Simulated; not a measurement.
# Cd2Bi2, PBE: a self-consistent calculation at fixed positions

Program: an electronic-structure code (development build), plane waves with its own PAW datasets. The cell is disordered. It was generated, and needn't be a real material.

## Input

Lengths are in Å, energies in eV and positions fractional. Keys for the starting density, mixing and convergence are left out.

```yaml
crystal:
  lattice:
    - [4.485266, 0.734997, 0.221943]
    - [-0.077089, 5.17136, 0.888957]
    - [-0.197701, 0.503497, 5.202839]
  atoms:
    - { symbol: Cd, position: [0.095699, 0.907454, 0.823049] }
    - { symbol: Cd, position: [0.608139, 0.431267, 0.807376] }
    - { symbol: Bi, position: [0.99592, 0.420153, 0.301359] }
    - { symbol: Bi, position: [0.57148, 0.979589, 0.371129] }
kpoints:
  mp_grid: { grid: [4, 4, 4], shift: [0.0, 0.0, 0.0] }
magnetization:
  spin_polarized: false
scf:
  occupations: { method: fermi_dirac }
  lower_state_search: "off"
hamiltonian:
  pseudopotentials: { kind: paw }
  xc: pbe
basis:
  ecutwfc: 420
```

## Result

- Free energy: -41301.4093 eV per cell, -10325.3523 eV per atom (its zero depends on the PAW datasets)
- Energy extrapolated to zero smearing: -41301.3709 eV per cell
- Valence electrons: 70
- k-points at the start of the run: 36
- Spin: not polarised

Electrons near each atom are the smooth valence density's integral over a sphere (radii in Å: Cd 1.40, Bi 1.40). The spheres may overlap, only waves up to 11 Å⁻¹ are summed, and the values aren't ionic charges.

| Atom | Electrons |
|---|---|
| Cd 1 | 18.63 |
| Cd 2 | 18.64 |
| Bi 3 | 12.80 |
| Bi 4 | 12.79 |

Long-wave Fourier components of the smooth valence density, as its integral over the cell times exp(-iG·r), in electrons:

| h k l | d, Å | Re | Im |
|---|---|---|---|
| 0 0 1 | 5.045 | 1.92 | 11.9 |
| 0 1 0 | 5.003 | 0.09 | -1.84 |
| 1 0 0 | 4.497 | 1.85 | 6.06 |
| 0 1 1 | 4.138 | -8.79 | 1.77 |
| 1 1 0 | 3.628 | 12.5 | -5.76 |
| 1 0 -1 | 3.381 | 2.18 | -0.68 |
| 1 0 1 | 3.333 | 5.75 | -5.52 |
| 1 1 1 | 3.233 | 20.3 | 36.4 |
| 0 1 -1 | 3.161 | 1.77 | 2.35 |
| 1 -1 0 | 3.118 | -2.86 | -16.9 |
| 1 -1 -1 | 2.886 | -17.4 | -34.2 |
| 1 1 -1 | 2.723 | 15.0 | -34.8 |
| 0 1 2 | 2.537 | 5.35 | 5.90 |
| 0 0 2 | 2.522 | -21.3 | 27.2 |

This state isn't known to be the ground state.
